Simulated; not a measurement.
# Ge8Mo4, a composed functional: a self-consistent calculation at fixed positions

Program: an electronic-structure code (development build), plane waves with its own PAW datasets. The cell is a slab in vacuum. It was generated, and needn't be a real material.

## Input

Lengths are in Å, energies in eV and positions fractional. Keys for the starting density, mixing and convergence are left out.

```yaml
crystal:
  lattice:
    - [3.375543, 0.0, 0.0]
    - [-0.742418, 8.580589, 0.0]
    - [0.0, 0.0, 15.675435]
  atoms:
    - { symbol: Ge, position: [0.251962, 0.060637, 0.193184] }
    - { symbol: Ge, position: [0.695434, 0.524144, 0.102561] }
    - { symbol: Ge, position: [0.177874, 0.398362, 0.3903] }
    - { symbol: Ge, position: [0.74356, 0.927744, 0.314896] }
    - { symbol: Mo, position: [0.199704, 0.151051, 0.360392] }
    - { symbol: Mo, position: [0.700405, 0.617594, 0.34325] }
    - { symbol: Mo, position: [0.255798, 0.312359, 0.135736] }
    - { symbol: Mo, position: [0.810833, 0.787172, 0.154556] }
    - { symbol: Ge, position: [0.293141, 0.591974, 0.202479] }
    - { symbol: Ge, position: [0.732967, 0.204568, 0.050938] }
    - { symbol: Ge, position: [0.20419, 0.876814, 0.00165] }
    - { symbol: Ge, position: [0.691612, 0.355037, 0.252364] }
kpoints:
  mp_grid: { grid: [5, 2, 1], shift: [0.5, 0.0, 0.0] }
magnetization:
  spin_polarized: false
scf:
  occupations: { method: fermi_dirac }
  lower_state_search: "off"
hamiltonian:
  pseudopotentials: { kind: paw }
  xc:
    exchange: { pbe: { weight: 1.0, kappa: 0.581, mu: 0.1102 } }
    correlation: pbe
basis:
  ecutwfc: 420
```

## Result

- Free energy: -53419.6036 eV per cell, -4451.6336 eV per atom (its zero depends on the PAW datasets)
- Energy extrapolated to zero smearing: -53419.4199 eV per cell
- Valence electrons: 168
- k-points at the start of the run: 6
- Spin: not polarised

Electrons near each atom are the smooth valence density's integral over a sphere (radii in Å: Ge 1.40, Mo 1.40). The spheres may overlap, only waves up to 11 Å⁻¹ are summed, and the values aren't ionic charges.

| Atom | Electrons |
|---|---|
| Ge 1 | 13.05 |
| Ge 2 | 13.59 |
| Ge 3 | 13.33 |
| Ge 4 | 12.99 |
| Mo 5 | 12.71 |
| Mo 6 | 12.55 |
| Mo 7 | 13.42 |
| Mo 8 | 12.66 |
| Ge 9 | 13.68 |
| Ge 10 | 13.07 |
| Ge 11 | 12.40 |
| Ge 12 | 13.28 |

Long-wave Fourier components of the smooth valence density, as its integral over the cell times exp(-iG·r), in electrons:

| h k l | d, Å | Re | Im |
|---|---|---|---|
| 0 0 1 | 15.675 | 30.8 | -117 |
| 0 1 0 | 8.581 | -9.52 | -12.9 |
| 0 0 2 | 7.838 | -26.7 | -14.1 |
| 0 1 1 | 7.527 | -3.79 | 17.0 |
| 0 1 -1 | 7.527 | 15.8 | -8.63 |
| 0 1 2 | 5.787 | 9.20 | 4.69 |
| 0 1 -2 | 5.787 | 6.64 | -8.50 |
| 0 0 3 | 5.225 | 12.9 | -19.0 |
| 0 1 3 | 4.463 | 2.35 | 10.2 |
| 0 1 -3 | 4.463 | 29.7 | -13.0 |
| 0 2 0 | 4.290 | 3.01 | 6.51 |
| 0 2 1 | 4.138 | -10.9 | -2.84 |
| 0 2 -1 | 4.138 | -7.82 | 10.1 |
| 0 0 4 | 3.919 | -22.0 | -4.85 |

This state isn't known to be the ground state.
